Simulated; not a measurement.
# Li2Hg2, r2SCAN: a self-consistent calculation at fixed positions

Program: an electronic-structure code (development build), plane waves with its own PAW datasets. The cell is strained, with displaced atoms. It was generated, and needn't be a real material.

## Input

Lengths are in Å, energies in eV and positions fractional. Keys for the starting density, mixing and convergence are left out.

```yaml
crystal:
  lattice:
    - [3.199398, -0.081574, -3.301529]
    - [0.0331, 3.30833, 0.114674]
    - [3.216117, 0.147774, 3.318249]
  atoms:
    - { symbol: Li, position: [0.014691, 0.03982, 0.012452] }
    - { symbol: Li, position: [0.521159, 0.982218, 0.525094] }
    - { symbol: Hg, position: [0.004771, 0.507232, 0.474823] }
    - { symbol: Hg, position: [0.487619, 0.422962, 0.963548] }
kpoints:
  mp_grid: { grid: [4, 5, 4], shift: [0.0, 0.0, 0.5] }
magnetization:
  spin_polarized: false
scf:
  occupations: { method: fermi_dirac }
  lower_state_search: "off"
hamiltonian:
  pseudopotentials: { kind: paw }
  xc: r2scan
basis:
  ecutwfc: 500
```

## Result

- Free energy: -28067.1692 eV per cell, -7016.7923 eV per atom (its zero depends on the PAW datasets)
- Energy extrapolated to zero smearing: -28067.1496 eV per cell
- Valence electrons: 46
- k-points at the start of the run: 40
- Spin: not polarised

Electrons near each atom are the smooth valence density's integral over a sphere (radii in Å: Li 1.40, Hg 1.40). The spheres may overlap, only waves up to 11 Å⁻¹ are summed, and the values aren't ionic charges.

| Atom | Electrons |
|---|---|
| Li 1 | 2.87 |
| Li 2 | 2.83 |
| Hg 3 | 18.64 |
| Hg 4 | 18.66 |

Long-wave Fourier components of the smooth valence density, as the integral over the cell of the density times exp(-iG·r), in electrons:

| h k l | d, Å | Re | Im |
|---|---|---|---|
| 0 0 1 | 4.612 | -0.20 | 1.31 |
| 1 0 0 | 4.593 | 0.06 | -1.65 |
| 1 0 -1 | 3.304 | -22.7 | 4.59 |
| 0 1 0 | 3.302 | -21.6 | -5.96 |
| 1 0 1 | 3.207 | -21.9 | -6.61 |
| 0 1 1 | 2.768 | 2.69 | -6.81 |
| 1 -1 0 | 2.725 | -0.91 | -4.03 |
| 1 1 0 | 2.639 | -1.79 | 6.22 |
| 0 1 -1 | 2.608 | 0.17 | -5.75 |
| 1 -1 -1 | 2.421 | 21.2 | -7.16 |
| 1 1 1 | 2.324 | 19.3 | 6.67 |
| 0 0 2 | 2.306 | 20.6 | 6.41 |
| 2 0 0 | 2.297 | 21.8 | 0.19 |
| 1 -1 1 | 2.278 | 21.4 | -0.52 |

This state isn't known to be the ground state.
